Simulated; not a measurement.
# Co4C4O12, PBE +U: a self-consistent calculation at fixed positions

Program: an electronic-structure code (development build), plane waves with its own PAW datasets. The cell is a known structure type with other elements put in, at an estimated volume. It was generated, and needn't be a real material.

## Input

Lengths are in Å, energies in eV and positions fractional. Keys for the starting density, mixing and convergence are left out.

```yaml
crystal:
  lattice:
    - [0.0, 7.63610986, 0.0]
    - [4.40871528, 0.0, 0.0]
    - [0.0, -2.54537028, 4.76263874]
  atoms:
    - { symbol: Co, position: [0.0, 0.0, 0.0] }
    - { symbol: Co, position: [0.5, 0.5, 0.0] }
    - { symbol: Co, position: [0.0, 0.5, 0.5] }
    - { symbol: Co, position: [0.5, 0.0, 0.5] }
    - { symbol: C, position: [0.25, 0.0, 0.75] }
    - { symbol: C, position: [0.75, 0.5, 0.75] }
    - { symbol: C, position: [0.25, 0.5, 0.25] }
    - { symbol: C, position: [0.75, 0.0, 0.25] }
    - { symbol: O, position: [0.25, 0.278, 0.75] }
    - { symbol: O, position: [0.75, 0.778, 0.75] }
    - { symbol: O, position: [0.389, 0.861, 0.75] }
    - { symbol: O, position: [0.889, 0.361, 0.75] }
    - { symbol: O, position: [0.111, 0.861, 0.75] }
    - { symbol: O, position: [0.611, 0.361, 0.75] }
    - { symbol: O, position: [0.25, 0.222, 0.25] }
    - { symbol: O, position: [0.75, 0.722, 0.25] }
    - { symbol: O, position: [0.111, 0.639, 0.25] }
    - { symbol: O, position: [0.611, 0.139, 0.25] }
    - { symbol: O, position: [0.389, 0.639, 0.25] }
    - { symbol: O, position: [0.889, 0.139, 0.25] }
kpoints:
  mp_grid: { grid: [3, 4, 4], shift: [0.0, 0.0, 0.0] }
magnetization:
  spin_polarized: true
scf:
  occupations: { method: tetrahedron }
hamiltonian:
  pseudopotentials: { kind: paw }
  xc: pbe
  hubbard:
    projectors: all-electron-ortho-atomic
    sites: [{ species: Co, l: d, u: 3.53, j: 0.78 }]
basis:
  ecutwfc: 420
```

## Result

- Free energy: -28304.5265 eV per cell, -1415.2263 eV per atom (its zero depends on the PAW datasets)
- Valence electrons: 156
- k-points at the start of the run: 26 (the crystal's symmetry wasn't imposed)
- Spin: collinear
- Total spin moment of the cell: about 0.0 μB

Electrons near each atom are the smooth valence density's integral over a sphere (radii in Å: Co 1.39, C 1.06, O 0.95). The spheres may overlap, only waves up to 11 Å⁻¹ are summed, and the values aren't ionic charges. The spin moments are the program's own, from other spheres that don't overlap.

| Atom | Electrons | Spin moment, μB |
|---|---|---|
| Co 1 | 17.03 | -2.50 |
| Co 2 | 17.03 | -2.50 |
| Co 3 | 17.03 | 2.50 |
| Co 4 | 17.03 | 2.50 |
| C 5 | 6.80 | 0.00 |
| C 6 | 6.80 | 0.00 |
| C 7 | 6.80 | 0.00 |
| C 8 | 6.80 | 0.00 |
| O 9 | 6.15 | 0.00 |
| O 10 | 6.15 | 0.00 |
| O 11 | 6.15 | 0.00 |
| O 12 | 6.15 | 0.00 |
| O 13 | 6.15 | 0.00 |
| O 14 | 6.15 | 0.00 |
| O 15 | 6.15 | 0.00 |
| O 16 | 6.15 | 0.00 |
| O 17 | 6.15 | 0.00 |
| O 18 | 6.15 | 0.00 |
| O 19 | 6.15 | 0.00 |
| O 20 | 6.15 | 0.00 |

Long-wave Fourier components of the smooth valence density, as its integral over the cell times exp(-iG·r), in electrons:

| h k l | d, Å | Re | Im |
|---|---|---|---|
| 1 1 -1 | 3.367 | 31.1 | 0.00 |
| 1 -1 -1 | 3.367 | 31.1 | 0.00 |
| 2 0 0 | 3.367 | 31.1 | 0.00 |
| 1 1 1 | 2.608 | 63.7 | 0.00 |
| 1 -1 1 | 2.608 | 63.7 | 0.00 |
| 2 0 -2 | 2.608 | 63.7 | 0.00 |
| 0 0 2 | 2.381 | -7.37 | 0.00 |
| 0 2 0 | 2.204 | 28.8 | 0.00 |
| 3 1 -1 | 2.204 | 28.8 | 0.00 |
| 3 -1 -1 | 2.204 | 28.8 | 0.00 |
| 0 2 1 | 2.001 | -28.3 | 0.00 |
| 0 2 -1 | 2.001 | 28.3 | 0.00 |
| 3 1 -2 | 2.001 | -28.3 | 0.00 |
| 3 -1 -2 | 2.001 | 28.3 | 0.00 |

This state isn't known to be the ground state.
